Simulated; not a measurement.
# Rh6As4Pd, PBE: a self-consistent calculation at fixed positions

Program: an electronic-structure code (development build), plane waves with its own PAW datasets. The cell is a known structure type with other elements put in, then strained and with its atoms displaced. It was generated, and needn't be a real material.

## Input

Lengths are in Å, energies in eV and positions fractional. Keys for the starting density, mixing and convergence are left out.

```yaml
crystal:
  lattice:
    - [7.098942, -0.004116, -0.007041]
    - [-3.553036, 6.148747, 0.002083]
    - [-0.003668, -0.000865, 3.698436]
  atoms:
    - { symbol: Rh, position: [0.192704, 0.797196, 0.495441] }
    - { symbol: Rh, position: [0.597619, 0.799888, 0.511298] }
    - { symbol: Rh, position: [0.19895, 0.395742, 0.497048] }
    - { symbol: As, position: [0.806738, 0.177636, 0.506215] }
    - { symbol: As, position: [0.369707, 0.189043, 0.478137] }
    - { symbol: As, position: [0.816862, 0.631191, 0.50042] }
    - { symbol: As, position: [0.337008, 0.664597, 0.003685] }
    - { symbol: Pd, position: [0.992829, 0.003805, 0.990366] }
    - { symbol: Rh, position: [0.537509, 0.474971, 0.01349] }
    - { symbol: Rh, position: [0.936551, 0.471796, 0.993513] }
    - { symbol: Rh, position: [0.538095, 0.072982, 0.003965] }
kpoints:
  mp_grid: { grid: [3, 3, 5], shift: [0.5, 0.5, 0.0] }
magnetization:
  spin_polarized: false
scf:
  occupations: { method: fermi_dirac }
  lower_state_search: "off"
hamiltonian:
  pseudopotentials: { kind: paw }
  xc: pbe
basis:
  ecutwfc: 420
```

## Result

- Free energy: -64819.0302 eV per cell, -5892.6391 eV per atom (its zero depends on the PAW datasets)
- Energy extrapolated to zero smearing: -64818.9593 eV per cell
- Valence electrons: 180
- k-points at the start of the run: 23
- Spin: not polarised

Electrons near each atom are the smooth valence density's integral over a sphere (radii in Å: Rh 1.40, As 1.40, Pd 1.40). The spheres may overlap, only waves up to 11 Å⁻¹ are summed, and the values aren't ionic charges.

| Atom | Electrons |
|---|---|
| Rh 1 | 16.59 |
| Rh 2 | 16.67 |
| Rh 3 | 16.61 |
| As 4 | 14.53 |
| As 5 | 14.50 |
| As 6 | 14.56 |
| As 7 | 14.89 |
| Pd 8 | 17.09 |
| Rh 9 | 16.56 |
| Rh 10 | 16.51 |
| Rh 11 | 16.52 |

Long-wave Fourier components of the smooth valence density, as its integral over the cell times exp(-iG·r), in electrons:

| h k l | d, Å | Re | Im |
|---|---|---|---|
| 1 -1 0 | 6.151 | -6.54 | 5.27 |
| 0 1 0 | 6.147 | -8.06 | 4.38 |
| 1 0 0 | 6.144 | -7.54 | -2.51 |
| 0 0 1 | 3.698 | -9.00 | -1.09 |
| 1 -2 0 | 3.551 | -1.39 | 1.46 |
| 2 -1 0 | 3.550 | -0.91 | -1.61 |
| 1 1 0 | 3.547 | -0.63 | 2.23 |
| 1 -1 -1 | 3.172 | -1.19 | -1.63 |
| 1 0 -1 | 3.171 | -1.32 | 1.54 |
| 0 1 -1 | 3.170 | -2.83 | -4.43 |
| 0 1 1 | 3.168 | -5.87 | -2.33 |
| 1 -1 1 | 3.167 | -6.15 | -2.93 |
| 1 0 1 | 3.166 | -6.37 | 7.10 |
| 2 -2 0 | 3.075 | 4.65 | -6.85 |

This state isn't known to be the ground state.
